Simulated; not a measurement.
# O2SeLa2, PBE: a self-consistent calculation at fixed positions

Program: an electronic-structure code (development build), plane waves with its own PAW datasets. The cell is a known structure type with other elements put in, at an estimated volume. It was generated, and needn't be a real material.

## Input

Lengths are in Å, energies in eV and positions fractional. Keys for the starting density, mixing and convergence are left out.

```yaml
crystal:
  lattice:
    - [4.016748, 0.0, 0.0]
    - [-2.008374, 3.478611, 0.0]
    - [0.0, 0.0, 7.089828]
  atoms:
    - { symbol: O, position: [0.3333, 0.6667, 0.62] }
    - { symbol: O, position: [0.6667, 0.3333, 0.38] }
    - { symbol: Se, position: [0.0, 0.0, 0.0] }
    - { symbol: La, position: [0.3333, 0.6667, 0.29] }
    - { symbol: La, position: [0.6667, 0.3333, 0.71] }
kpoints:
  mp_grid: { grid: [5, 5, 3], shift: [0.0, 0.0, 0.5] }
magnetization:
  spin_polarized: false
scf:
  occupations: { method: cold, width: 0.1413 }
  lower_state_search: "off"
hamiltonian:
  pseudopotentials: { kind: paw }
  xc: pbe
basis:
  ecutwfc: 420
```

## Result

- Free energy: -19114.5555 eV per cell, -3822.9111 eV per atom (its zero depends on the PAW datasets)
- Energy extrapolated to zero smearing: -19114.5555 eV per cell
- Valence electrons: 50
- k-points at the start of the run: 24
- Spin: not polarised

Electrons near each atom are the smooth valence density's integral over a sphere (radii in Å: O 0.95, Se 1.40, La 1.40). The spheres may overlap, only waves up to 11 Å⁻¹ are summed, and the values aren't ionic charges.

| Atom | Electrons |
|---|---|
| O 1 | 5.70 |
| O 2 | 5.70 |
| Se 3 | 15.19 |
| La 4 | 8.30 |
| La 5 | 8.30 |

Long-wave Fourier components of the smooth valence density, as its integral over the cell times exp(-iG·r), in electrons:

| h k l | d, Å | Re | Im |
|---|---|---|---|
| 0 0 1 | 7.090 | 2.11 | 0.00 |
| 0 0 2 | 3.545 | 3.67 | 0.00 |
| 0 1 0 | 3.479 | 1.86 | 0.00 |
| 1 0 0 | 3.479 | 1.86 | 0.00 |
| 1 -1 0 | 3.479 | 1.85 | 0.00 |
| 0 1 1 | 3.123 | 17.5 | 0.00 |
| 0 1 -1 | 3.123 | 14.1 | 0.00 |
| 1 0 1 | 3.123 | 14.1 | 0.00 |
| 1 0 -1 | 3.123 | 17.5 | 0.00 |
| 1 -1 1 | 3.123 | 17.5 | 0.00 |
| 1 -1 -1 | 3.123 | 14.1 | 0.00 |
| 1 0 2 | 2.483 | 7.21 | 0.00 |
| 1 0 -2 | 2.483 | 16.1 | 0.00 |
| 0 1 2 | 2.483 | 16.1 | 0.00 |

This state isn't known to be the ground state.
